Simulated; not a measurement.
# Zn5Eu, PBEsol +U with spin-orbit coupling: a self-consistent calculation at fixed positions

Program: an electronic-structure code (development build), plane waves with its own PAW datasets. The cell is strained, with displaced atoms. It was generated, and needn't be a real material.

## Input

Lengths are in Å, energies in eV and positions fractional. Keys for the starting density, mixing and convergence are left out.

```yaml
crystal:
  lattice:
    - [2.750499, 4.807846, -0.062967]
    - [-2.803085, 4.838206, -0.058693]
    - [-0.003393, -0.055758, 4.39676]
  atoms:
    - { symbol: Zn, position: [0.362657, 0.344087, 0.974278] }
    - { symbol: Zn, position: [0.669592, 0.656935, 0.980012] }
    - { symbol: Eu, position: [0.987977, 0.021417, 0.974876], spin: 7, spin_axis: [-0.00077, -0.01268, 0.99992] }
    - { symbol: Zn, position: [0.548652, 0.49938, 0.552869] }
    - { symbol: Zn, position: [0.471319, 0.038805, 0.537186] }
    - { symbol: Zn, position: [0.979433, 0.533112, 0.513076] }
kpoints:
  mp_grid: { grid: [4, 4, 4], shift: [0.0, 0.0, 0.5] }
magnetization:
  noncollinear: true
  spin_orbit: true
scf:
  occupations: { method: gaussian, width: 0.0592 }
hamiltonian:
  pseudopotentials: { kind: paw_fr }
  xc: pbesol
  hubbard:
    projectors: all-electron-ortho-atomic
    sites: [{ species: Eu, l: f, u: 4.37, j: 0.59 }]
basis:
  ecutwfc: 420
```

## Result

- Free energy: -25078.6746 eV per cell, -4179.7791 eV per atom (its zero depends on the PAW datasets)
- Energy extrapolated to zero smearing: -25078.6724 eV per cell
- Valence electrons: 77
- k-points at the start of the run: 64
- Spin: spinor wavefunctions
- Total spin moment of the cell: about (-0.3, 0.1, 7.2) μB

Electrons near each atom are the smooth valence density's integral over a sphere (radii in Å: Zn 1.40, Eu 1.40). The spheres may overlap, only waves up to 11 Å⁻¹ are summed, and the values aren't ionic charges. The spin moments are the program's own, under a smooth weight round each atom that overlaps its neighbours', so an atom can show some of a neighbour's spin and they needn't add up to the total.

| Atom | Electrons | Spin moment (x, y, z), μB |
|---|---|---|
| Zn 1 | 11.26 | 0.00, 0.00, 0.02 |
| Zn 2 | 11.33 | 0.00, 0.00, 0.01 |
| Eu 3 | 14.85 | -0.32, 0.06, 6.40 |
| Zn 4 | 11.36 | 0.00, 0.00, 0.01 |
| Zn 5 | 11.21 | 0.00, 0.00, 0.01 |
| Zn 6 | 11.25 | 0.00, 0.00, 0.01 |

Eigenvalues of the Hubbard occupation matrices (spin and orbital together):

- Eu 3 4f: 0.00 0.00 0.00 0.00 0.00 0.00 0.00 0.98 0.98 0.99 0.99 0.99 0.99 0.99

Long-wave Fourier components of the smooth valence density, as its integral over the cell times exp(-iG·r), in electrons:

| h k l | d, Å | Re | Im |
|---|---|---|---|
| 0 1 0 | 4.835 | -8.63 | -2.16 |
| 1 1 0 | 4.822 | -4.98 | -1.59 |
| 1 0 0 | 4.790 | -8.16 | 4.77 |
| 0 0 1 | 4.396 | 3.14 | 11.3 |
| 1 1 -1 | 3.290 | 13.0 | 0.53 |
| 0 1 -1 | 3.271 | 8.31 | 0.35 |
| 1 0 -1 | 3.262 | 8.65 | 3.60 |
| 0 1 1 | 3.235 | 9.91 | -2.41 |
| 1 0 1 | 3.216 | 7.32 | -4.13 |
| 1 1 1 | 3.208 | 13.5 | 1.99 |
| 1 2 0 | 2.795 | 16.9 | -0.88 |
| 1 -1 0 | 2.777 | 17.6 | -8.17 |
| 2 1 0 | 2.769 | 17.7 | 2.07 |
| 0 2 0 | 2.418 | 22.4 | -8.41 |

This state isn't known to be the ground state.
